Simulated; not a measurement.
# O8YCu4Ba2, PBE +U: a self-consistent calculation at fixed positions

Program: an electronic-structure code (development build), plane waves with its own PAW datasets. The cell is strained, with displaced atoms. It was generated, and needn't be a real material.

## Input

Lengths are in Å, energies in eV and positions fractional. Keys for the starting density, mixing and convergence are left out.

```yaml
crystal:
  lattice:
    - [-3.926675, 0.054309, -0.028393]
    - [0.054737, -3.956225, -0.012225]
    - [0.073231, 2.021088, 14.016413]
  atoms:
    - { symbol: O, position: [0.97045, 0.134148, 0.287952] }
    - { symbol: O, position: [0.995037, 0.849588, 0.711809] }
    - { symbol: O, position: [0.990942, 0.74288, 0.437994] }
    - { symbol: O, position: [0.020766, 0.260438, 0.565455] }
    - { symbol: "Y", position: [0.494086, 0.495449, 0.996394] }
    - { symbol: Cu, position: [0.01625, 0.071076, 0.122915], spin: 1.0 }
    - { symbol: Cu, position: [0.012927, 0.952385, 0.874197], spin: 1.0 }
    - { symbol: O, position: [0.481616, 0.029362, 0.102306] }
    - { symbol: O, position: [0.504628, 0.941767, 0.894579] }
    - { symbol: Ba, position: [0.491421, 0.613616, 0.270653] }
    - { symbol: Ba, position: [0.483402, 0.353189, 0.738012] }
    - { symbol: O, position: [0.997251, 0.571726, 0.103735] }
    - { symbol: O, position: [0.004739, 0.486993, 0.894187] }
    - { symbol: Cu, position: [0.007485, 0.208054, 0.427168], spin: -1.0 }
    - { symbol: Cu, position: [0.009687, 0.800956, 0.581057], spin: -1.0 }
kpoints:
  mp_grid: { grid: [5, 5, 2], shift: [0.5, 0.5, 0.5] }
magnetization:
  spin_polarized: true
scf:
  occupations: { method: fermi_dirac }
hamiltonian:
  pseudopotentials: { kind: paw }
  xc: pbe
  hubbard:
    projectors: all-electron-ortho-atomic
    sites:
      - { species: Cu, l: d, u_eff: 5.78 }
      - { species: O, l: p, u_eff: 3.31 }
basis:
  ecutwfc: 420
```

## Result

- Free energy: -46778.0404 eV per cell, -3118.5360 eV per atom (its zero depends on the PAW datasets)
- Energy extrapolated to zero smearing: -46778.0189 eV per cell
- Valence electrons: 155
- k-points at the start of the run: 25
- Spin: collinear
- Total spin moment of the cell: about 0.6 μB

Electrons near each atom are the smooth valence density's integral over a sphere (radii in Å: O 0.95, Y 1.40, Cu 1.40, Ba 1.40). The spheres may overlap, only waves up to 11 Å⁻¹ are summed, and the values aren't ionic charges. The spin moments are the program's own, from other spheres that don't overlap.

| Atom | Electrons | Spin moment, μB |
|---|---|---|
| O 1 | 5.63 | -0.01 |
| O 2 | 5.67 | -0.03 |
| O 3 | 5.63 | -0.03 |
| O 4 | 5.64 | -0.05 |
| Y 5 | 8.76 | -0.01 |
| Cu 6 | 18.90 | 0.61 |
| Cu 7 | 18.90 | 0.66 |
| O 8 | 5.70 | 0.10 |
| O 9 | 5.72 | 0.13 |
| Ba 10 | 7.35 | 0.00 |
| Ba 11 | 7.37 | 0.00 |
| O 12 | 5.69 | 0.10 |
| O 13 | 5.72 | 0.13 |
| Cu 14 | 18.94 | -0.51 |
| Cu 15 | 19.06 | -0.51 |

Long-wave Fourier components of the smooth valence density, as its integral over the cell times exp(-iG·r), in electrons:

| h k l | d, Å | Re | Im |
|---|---|---|---|
| 0 0 1 | 14.009 | 7.11 | 1.65 |
| 0 0 2 | 7.005 | 17.8 | 0.12 |
| 0 0 3 | 4.670 | -21.1 | -0.16 |
| 1 0 0 | 3.925 | 67.1 | -5.45 |
| 0 1 -1 | 3.920 | 24.7 | -0.41 |
| 0 1 0 | 3.913 | 31.0 | -0.25 |
| 1 0 -1 | 3.794 | -23.9 | -1.96 |
| 1 0 1 | 3.765 | -21.8 | -0.17 |
| 0 1 -2 | 3.650 | -8.84 | 0.78 |
| 0 1 1 | 3.634 | -12.8 | 1.73 |
| 0 0 4 | 3.502 | -38.9 | -0.87 |
| 1 0 -2 | 3.446 | 19.8 | -0.03 |
| 1 0 2 | 3.403 | 15.6 | -3.60 |
| 0 1 -3 | 3.241 | 3.60 | 2.84 |

This state isn't known to be the ground state.
